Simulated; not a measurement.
# K2Cr2S4, PBE: a self-consistent calculation at fixed positions

Program: an electronic-structure code (development build), plane waves with its own PAW datasets. The cell is a known structure type with other elements put in, then strained and with its atoms displaced. It was generated, and needn't be a real material.

## Input

Lengths are in Å, energies in eV and positions fractional. Keys for the starting density, mixing and convergence are left out.

```yaml
crystal:
  lattice:
    - [4.316348, -0.152412, 0.020972]
    - [-0.171507, 4.95097, 0.237715]
    - [0.04648, 0.468196, 9.332272]
  atoms:
    - { symbol: K, position: [0.243266, 0.75199, 0.323187] }
    - { symbol: K, position: [0.797971, 0.208535, 0.681015] }
    - { symbol: Cr, position: [0.779154, 0.277464, 0.100275] }
    - { symbol: Cr, position: [0.226212, 0.746284, 0.916805] }
    - { symbol: S, position: [0.767241, 0.765536, 0.042024] }
    - { symbol: S, position: [0.252149, 0.291591, 0.937998] }
    - { symbol: S, position: [0.770435, 0.262583, 0.341159] }
    - { symbol: S, position: [0.280695, 0.735924, 0.656209] }
kpoints:
  mp_grid: { grid: [4, 4, 2], shift: [0.0, 0.5, 0.0] }
magnetization:
  spin_polarized: false
scf:
  occupations: { method: fermi_dirac, width: 0.0122 }
  lower_state_search: "off"
hamiltonian:
  pseudopotentials: { kind: paw }
  xc: pbe
basis:
  ecutwfc: 420
```

## Result

- Free energy: -13442.4783 eV per cell, -1680.3098 eV per atom (its zero depends on the PAW datasets)
- Energy extrapolated to zero smearing: -13442.4755 eV per cell
- Valence electrons: 70
- k-points at the start of the run: 16
- Spin: not polarised

Electrons near each atom are the smooth valence density's integral over a sphere (radii in Å: K 1.40, Cr 1.40, S 1.32). The spheres may overlap, only waves up to 11 Å⁻¹ are summed, and the values aren't ionic charges.

| Atom | Electrons |
|---|---|
| K 1 | 7.84 |
| K 2 | 7.85 |
| Cr 3 | 13.14 |
| Cr 4 | 13.26 |
| S 5 | 5.36 |
| S 6 | 5.32 |
| S 7 | 5.26 |
| S 8 | 5.18 |

Long-wave Fourier components of the smooth valence density, as its integral over the cell times exp(-iG·r), in electrons:

| h k l | d, Å | Re | Im |
|---|---|---|---|
| 0 0 1 | 9.298 | 19.3 | -0.45 |
| 0 1 0 | 4.924 | -1.92 | 0.56 |
| 0 0 2 | 4.649 | 3.99 | -0.07 |
| 0 1 1 | 4.540 | -7.96 | 2.73 |
| 1 0 0 | 4.308 | 6.09 | -0.35 |
| 0 1 -1 | 4.184 | 2.18 | -1.17 |
| 1 0 1 | 3.932 | 12.0 | -0.31 |
| 1 0 -1 | 3.887 | -6.69 | -0.18 |
| 0 1 2 | 3.560 | -19.0 | 2.52 |
| 1 -1 0 | 3.362 | -30.1 | 3.26 |
| 0 1 -2 | 3.225 | 15.3 | 2.94 |
| 1 -1 -1 | 3.220 | -0.26 | -3.94 |
| 1 0 2 | 3.184 | 24.1 | -2.46 |
| 1 0 -2 | 3.137 | -23.0 | -0.89 |

This state isn't known to be the ground state.
